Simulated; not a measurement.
# Cu8Cd2Yb2, r2SCAN: a self-consistent calculation at fixed positions

Program: an electronic-structure code (development build), plane waves with its own PAW datasets. The cell is a slab in vacuum. It was generated, and needn't be a real material.

## Input

Lengths are in Å, energies in eV and positions fractional. Keys for the starting density, mixing and convergence are left out.

```yaml
crystal:
  lattice:
    - [5.044505, 0.0, 0.0]
    - [2.595244, 4.355677, 0.0]
    - [0.0, 0.0, 15.738702]
  atoms:
    - { symbol: Cu, position: [0.674545, 0.629697, 0.224161] }
    - { symbol: Cu, position: [0.910747, 0.071239, 0.466389] }
    - { symbol: Cu, position: [0.146251, 0.66983, 0.21262] }
    - { symbol: Cu, position: [0.515891, 0.972201, 0.469147] }
    - { symbol: Cu, position: [0.498994, 0.433711, 0.065225] }
    - { symbol: Cu, position: [0.803482, 0.819122, 0.358374] }
    - { symbol: Cu, position: [0.650808, 0.125144, 0.220645] }
    - { symbol: Cu, position: [0.951517, 0.500097, 0.476763] }
    - { symbol: Cd, position: [0.121644, 0.124505, 0.114403] }
    - { symbol: Cd, position: [0.452192, 0.532695, 0.38026] }
    - { symbol: Yb, position: [0.834575, 0.848445, 0.024956] }
    - { symbol: Yb, position: [0.106482, 0.153829, 0.309336] }
kpoints:
  mp_grid: { grid: [4, 4, 1], shift: [0.5, 0.0, 0.0] }
magnetization:
  spin_polarized: false
scf:
  occupations: { method: fermi_dirac, width: 0.0333 }
  lower_state_search: standard
hamiltonian:
  pseudopotentials: { kind: paw }
  xc: r2scan
basis:
  ecutwfc: 500
```

## Result

- Free energy: -97194.7439 eV per cell, -8099.5620 eV per atom (its zero depends on the PAW datasets)
- Energy extrapolated to zero smearing: -97194.7305 eV per cell
- Valence electrons: 240
- k-points at the start of the run: 8
- Spin: not polarised

Electrons near each atom are the smooth valence density's integral over a sphere (radii in Å: Cu 1.40, Cd 1.40, Yb 1.40). The spheres may overlap, only waves up to 11 Å⁻¹ are summed, and the values aren't ionic charges.

| Atom | Electrons |
|---|---|
| Cu 1 | 18.65 |
| Cu 2 | 18.64 |
| Cu 3 | 18.63 |
| Cu 4 | 18.74 |
| Cu 5 | 18.34 |
| Cu 6 | 18.96 |
| Cu 7 | 18.63 |
| Cu 8 | 18.58 |
| Cd 9 | 18.81 |
| Cd 10 | 18.83 |
| Yb 11 | 22.02 |
| Yb 12 | 22.23 |

Long-wave Fourier components of the smooth valence density, as its integral over the cell times exp(-iG·r), in electrons:

| h k l | d, Å | Re | Im |
|---|---|---|---|
| 0 0 1 | 15.739 | -24.0 | -140 |
| 0 0 2 | 7.869 | 17.6 | 11.7 |
| 0 0 3 | 5.246 | -12.6 | -36.4 |
| 1 1 0 | 4.397 | -1.24 | 13.4 |
| 0 1 0 | 4.356 | 16.8 | 10.4 |
| 1 0 0 | 4.334 | 16.3 | 34.5 |
| 1 1 1 | 4.235 | 21.0 | 11.1 |
| 1 1 -1 | 4.235 | 17.7 | 25.6 |
| 0 1 1 | 4.198 | -1.90 | -2.59 |
| 0 1 -1 | 4.198 | -11.7 | 6.58 |
| 1 0 1 | 4.178 | 2.49 | -12.8 |
| 1 0 -1 | 4.178 | -18.9 | -1.95 |
| 0 0 4 | 3.935 | 40.4 | 11.4 |
| 1 1 2 | 3.838 | -7.18 | 0.89 |

This state isn't known to be the ground state.
